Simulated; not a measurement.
# Cs2MoCl6, a composed functional: a self-consistent calculation at fixed positions

Program: an electronic-structure code (development build), plane waves with its own PAW datasets. The cell is a crystal's, with a point defect. It was generated, and needn't be a real material.

## Input

Lengths are in Å, energies in eV and positions fractional. Keys for the starting density, mixing and convergence are left out.

```yaml
crystal:
  lattice:
    - [-0.041835, 5.289199, 5.214693]
    - [5.07794, 0.026897, 5.145961]
    - [5.164782, 5.307308, -0.059944]
  atoms:
    - { symbol: Cs, position: [0.744098, 0.747452, 0.750718] }
    - { symbol: Cs, position: [0.239752, 0.242189, 0.25531] }
    - { symbol: Mo, position: [0.508563, 0.505138, 0.487848] }
    - { symbol: Cl, position: [0.285854, 0.72209, 0.73765] }
    - { symbol: Cl, position: [0.751409, 0.242333, 0.734897] }
    - { symbol: Cl, position: [0.729407, 0.271197, 0.266823] }
    - { symbol: Cl, position: [0.279909, 0.713396, 0.269346] }
    - { symbol: Cl, position: [0.748747, 0.729283, 0.259697] }
    - { symbol: Cl, position: [0.268118, 0.25241, 0.730695] }
kpoints:
  mp_grid: { grid: [3, 3, 3], shift: [0.5, 0.5, 0.0] }
magnetization:
  spin_polarized: false
scf:
  occupations: { method: fermi_dirac, width: 0.0183 }
  lower_state_search: "off"
hamiltonian:
  pseudopotentials: { kind: paw }
  xc: { exchange: r2scan, correlation: pbesol }
basis:
  ecutwfc: 500
```

## Result

- Free energy: -22900.8926 eV per cell, -2544.5436 eV per atom (its zero depends on the PAW datasets)
- Energy extrapolated to zero smearing: -22900.8796 eV per cell
- Valence electrons: 74
- k-points at the start of the run: 14
- Spin: not polarised

Electrons near each atom are the smooth valence density's integral over a sphere (radii in Å: Cs 1.40, Mo 1.40, Cl 1.28). The spheres may overlap, only waves up to 11 Å⁻¹ are summed, and the values aren't ionic charges.

| Atom | Electrons |
|---|---|
| Cs 1 | 6.69 |
| Cs 2 | 6.69 |
| Mo 3 | 12.35 |
| Cl 4 | 6.24 |
| Cl 5 | 6.22 |
| Cl 6 | 6.27 |
| Cl 7 | 6.27 |
| Cl 8 | 6.25 |
| Cl 9 | 6.22 |

Long-wave Fourier components of the smooth valence density, as the integral over the cell of the density times exp(-iG·r), in electrons:

| h k l | d, Å | Re | Im |
|---|---|---|---|
| 0 0 1 | 6.082 | -15.3 | -0.76 |
| 1 0 0 | 6.054 | -15.3 | 0.89 |
| 1 1 1 | 5.987 | -14.4 | 0.10 |
| 0 1 0 | 5.946 | -15.1 | 0.03 |
| 1 0 1 | 5.285 | 10.5 | 0.16 |
| 1 1 0 | 5.209 | 10.3 | -1.84 |
| 0 1 1 | 5.141 | 10.6 | 2.64 |
| 2 1 1 | 3.713 | 8.47 | 0.41 |
| 0 1 -1 | 3.706 | 8.72 | -1.84 |
| 1 0 -1 | 3.705 | 8.83 | -0.33 |
| 1 1 2 | 3.701 | 8.80 | 1.95 |
| 1 -1 0 | 3.669 | 9.20 | 1.64 |
| 1 2 1 | 3.614 | 8.37 | 1.23 |
| 1 0 2 | 3.188 | -6.53 | -1.13 |

This state isn't known to be the ground state.
